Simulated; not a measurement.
# Sn4Cd4La2, PBE: a self-consistent calculation at fixed positions

Program: an electronic-structure code (development build), plane waves with its own PAW datasets. The cell is a known structure type with other elements put in, at an estimated volume. It was generated, and needn't be a real material.

## Input

Lengths are in Å, energies in eV and positions fractional. Keys for the starting density, mixing and convergence are left out.

```yaml
crystal:
  lattice:
    - [4.825509, 0.0, 0.0]
    - [0.0, 4.825509, 0.0]
    - [0.0, 0.0, 11.360051]
  atoms:
    - { symbol: Sn, position: [0.0, 0.5, 0.8785] }
    - { symbol: Sn, position: [0.5, 0.0, 0.1215] }
    - { symbol: Cd, position: [0.0, 0.5, 0.6303] }
    - { symbol: Cd, position: [0.5, 0.0, 0.3697] }
    - { symbol: La, position: [0.0, 0.5, 0.239] }
    - { symbol: La, position: [0.5, 0.0, 0.761] }
    - { symbol: Sn, position: [0.0, 0.0, 0.5] }
    - { symbol: Sn, position: [0.5, 0.5, 0.5] }
    - { symbol: Cd, position: [0.0, 0.0, 0.0] }
    - { symbol: Cd, position: [0.5, 0.5, 0.0] }
kpoints:
  mp_grid: { grid: [4, 4, 2], shift: [0.0, 0.0, 0.5] }
magnetization:
  spin_polarized: false
scf:
  occupations: { method: fermi_dirac }
  lower_state_search: "off"
hamiltonian:
  pseudopotentials: { kind: paw }
  xc: pbe
basis:
  ecutwfc: 420
```

## Result

- Free energy: -69617.2690 eV per cell, -6961.7269 eV per atom (its zero depends on the PAW datasets)
- Energy extrapolated to zero smearing: -69617.1623 eV per cell
- Valence electrons: 158
- k-points at the start of the run: 6
- Spin: not polarised

Electrons near each atom are the smooth valence density's integral over a sphere (radii in Å: Sn 1.40, Cd 1.40, La 1.40). The spheres may overlap, only waves up to 11 Å⁻¹ are summed, and the values aren't ionic charges.

| Atom | Electrons |
|---|---|
| Sn 1 | 12.40 |
| Sn 2 | 12.40 |
| Cd 3 | 18.90 |
| Cd 4 | 18.90 |
| La 5 | 8.12 |
| La 6 | 8.12 |
| Sn 7 | 12.30 |
| Sn 8 | 12.30 |
| Cd 9 | 18.91 |
| Cd 10 | 18.91 |

Long-wave Fourier components of the smooth valence density, as its integral over the cell times exp(-iG·r), in electrons:

| h k l | d, Å | Re | Im |
|---|---|---|---|
| 0 0 1 | 11.360 | 6.26 | 0.00 |
| 0 0 2 | 5.680 | 41.8 | 0.00 |
| 0 1 1 | 4.441 | 0.00 | -25.7 |
| 0 1 -1 | 4.441 | 0.00 | 25.7 |
| 1 0 1 | 4.441 | 0.00 | 25.7 |
| 1 0 -1 | 4.441 | 0.00 | -25.7 |
| 0 0 3 | 3.787 | 19.9 | 0.00 |
| 0 1 2 | 3.678 | 0.00 | 12.6 |
| 0 1 -2 | 3.678 | 0.00 | -12.6 |
| 1 0 2 | 3.678 | 0.00 | -12.6 |
| 1 0 -2 | 3.678 | 0.00 | 12.6 |
| 1 1 0 | 3.412 | -9.53 | 0.00 |
| 1 -1 0 | 3.412 | -9.53 | 0.00 |
| 1 1 1 | 3.268 | 17.0 | 0.00 |

This state isn't known to be the ground state.
